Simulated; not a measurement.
# B2DyRh3, PBE: a self-consistent calculation at fixed positions

Program: an electronic-structure code (development build), plane waves with its own PAW datasets. The cell is a known structure type with other elements put in, then strained and with its atoms displaced. It was generated, and needn't be a real material.

## Input

Lengths are in Å, energies in eV and positions fractional. Keys for the starting density, mixing and convergence are left out.

```yaml
crystal:
  lattice:
    - [5.10061, -0.052039, 0.02373]
    - [-2.595372, 4.448069, 0.017134]
    - [0.015317, 0.021613, 3.251463]
  atoms:
    - { symbol: B, position: [0.325041, 0.660579, 0.021877] }
    - { symbol: B, position: [0.667551, 0.359661, 0.968881] }
    - { symbol: Dy, position: [0.984642, 0.984646, 0.028318] }
    - { symbol: Rh, position: [0.498533, 0.978178, 0.546975] }
    - { symbol: Rh, position: [0.478757, 0.516867, 0.472575] }
    - { symbol: Rh, position: [0.016177, 0.489185, 0.532294] }
kpoints:
  mp_grid: { grid: [4, 4, 6], shift: [0.5, 0.5, 0.5] }
magnetization:
  spin_polarized: false
scf:
  occupations: { method: fermi_dirac }
  lower_state_search: "off"
hamiltonian:
  pseudopotentials: { kind: paw }
  xc: pbe
basis:
  ecutwfc: 420
```

## Result

- Free energy: -30123.9079 eV per cell, -5020.6513 eV per atom (its zero depends on the PAW datasets)
- Energy extrapolated to zero smearing: -30123.5077 eV per cell
- Valence electrons: 77
- k-points at the start of the run: 48
- Spin: not polarised

Electrons near each atom are the smooth valence density's integral over a sphere (radii in Å: B 1.15, Dy 1.40, Rh 1.40). The spheres may overlap, only waves up to 11 Å⁻¹ are summed, and the values aren't ionic charges.

| Atom | Electrons |
|---|---|
| B 1 | 3.43 |
| B 2 | 2.93 |
| Dy 3 | 18.09 |
| Rh 4 | 16.93 |
| Rh 5 | 17.13 |
| Rh 6 | 17.07 |

Long-wave Fourier components of the smooth valence density, as its integral over the cell times exp(-iG·r), in electrons:

| h k l | d, Å | Re | Im |
|---|---|---|---|
| 1 -1 0 | 4.457 | 0.28 | 7.14 |
| 0 1 0 | 4.421 | -0.33 | 4.08 |
| 1 0 0 | 4.379 | 0.19 | -1.84 |
| 0 0 1 | 3.251 | -17.1 | 1.40 |
| 0 1 1 | 2.636 | 20.0 | -0.01 |
| 1 0 1 | 2.629 | 19.1 | 2.03 |
| 1 -1 1 | 2.629 | 19.4 | -13.3 |
| 1 -1 -1 | 2.625 | 19.3 | 3.29 |
| 0 1 -1 | 2.603 | 18.9 | -0.81 |
| 1 0 -1 | 2.592 | 19.1 | 4.52 |
| 1 -2 0 | 2.575 | 4.39 | -3.64 |
| 2 -1 0 | 2.550 | 4.68 | -0.68 |
| 1 1 0 | 2.530 | 3.65 | 1.25 |
| 2 -2 0 | 2.229 | 30.6 | -1.11 |

This state isn't known to be the ground state.
